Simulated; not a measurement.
# Sb2Au2Na4, PBE: a self-consistent calculation at fixed positions

Program: an electronic-structure code (development build), plane waves with its own PAW datasets. The cell is strained, with displaced atoms. It was generated, and needn't be a real material.

## Input

Lengths are in Å, energies in eV and positions fractional. Keys for the starting density, mixing and convergence are left out.

```yaml
crystal:
  lattice:
    - [4.711314, 3.614561, -0.09677]
    - [5.016994, -3.989648, 0.083311]
    - [0.008473, 0.139097, -6.132737]
  atoms:
    - { symbol: Sb, position: [0.193737, 0.808997, 0.740566] }
    - { symbol: Sb, position: [0.769481, 0.291385, 0.254971] }
    - { symbol: Au, position: [0.470487, 0.516012, 0.993241] }
    - { symbol: Au, position: [0.478093, 0.505464, 0.434884] }
    - { symbol: Na, position: [0.67648, 0.962246, 0.725924] }
    - { symbol: Na, position: [0.302749, 0.031041, 0.25009] }
    - { symbol: Na, position: [0.081393, 0.646985, 0.245151] }
    - { symbol: Na, position: [0.995975, 0.34589, 0.787326] }
kpoints:
  mp_grid: { grid: [3, 3, 3], shift: [0.5, 0.5, 0.5] }
magnetization:
  spin_polarized: false
scf:
  occupations: { method: fermi_dirac }
  lower_state_search: "off"
hamiltonian:
  pseudopotentials: { kind: paw }
  xc: pbe
basis:
  ecutwfc: 420
```

## Result

- Free energy: -45214.4209 eV per cell, -5651.8026 eV per atom (its zero depends on the PAW datasets)
- Energy extrapolated to zero smearing: -45214.4204 eV per cell
- Valence electrons: 104
- k-points at the start of the run: 14
- Spin: not polarised

Electrons near each atom are the smooth valence density's integral over a sphere (radii in Å: Sb 1.40, Au 1.40, Na 1.40). The spheres may overlap, only waves up to 11 Å⁻¹ are summed, and the values aren't ionic charges.

| Atom | Electrons |
|---|---|
| Sb 1 | 13.15 |
| Sb 2 | 13.60 |
| Au 3 | 17.90 |
| Au 4 | 18.19 |
| Na 5 | 8.22 |
| Na 6 | 8.19 |
| Na 7 | 8.39 |
| Na 8 | 8.20 |

Long-wave Fourier components of the smooth valence density, as the integral over the cell of the density times exp(-iG·r), in electrons:

| h k l | d, Å | Re | Im |
|---|---|---|---|
| 0 1 0 | 6.216 | -25.9 | 2.00 |
| 0 0 1 | 6.128 | 1.12 | -6.25 |
| 1 0 0 | 5.758 | -17.8 | -8.77 |
| 1 1 0 | 4.853 | 40.3 | -1.28 |
| 0 1 -1 | 4.441 | 9.38 | -13.6 |
| 0 1 1 | 4.290 | -16.2 | 11.8 |
| 1 0 1 | 4.280 | 4.74 | 6.00 |
| 1 0 -1 | 4.118 | -2.31 | -9.13 |
| 1 1 1 | 3.814 | -1.89 | -10.0 |
| 1 1 -1 | 3.794 | 1.91 | 5.98 |
| 1 -1 0 | 3.790 | -4.81 | 0.70 |
| 1 -1 1 | 3.293 | -15.2 | 1.99 |
| 1 -1 -1 | 3.158 | 16.0 | 2.46 |
| 0 2 0 | 3.108 | 17.2 | 7.78 |

This state isn't known to be the ground state.
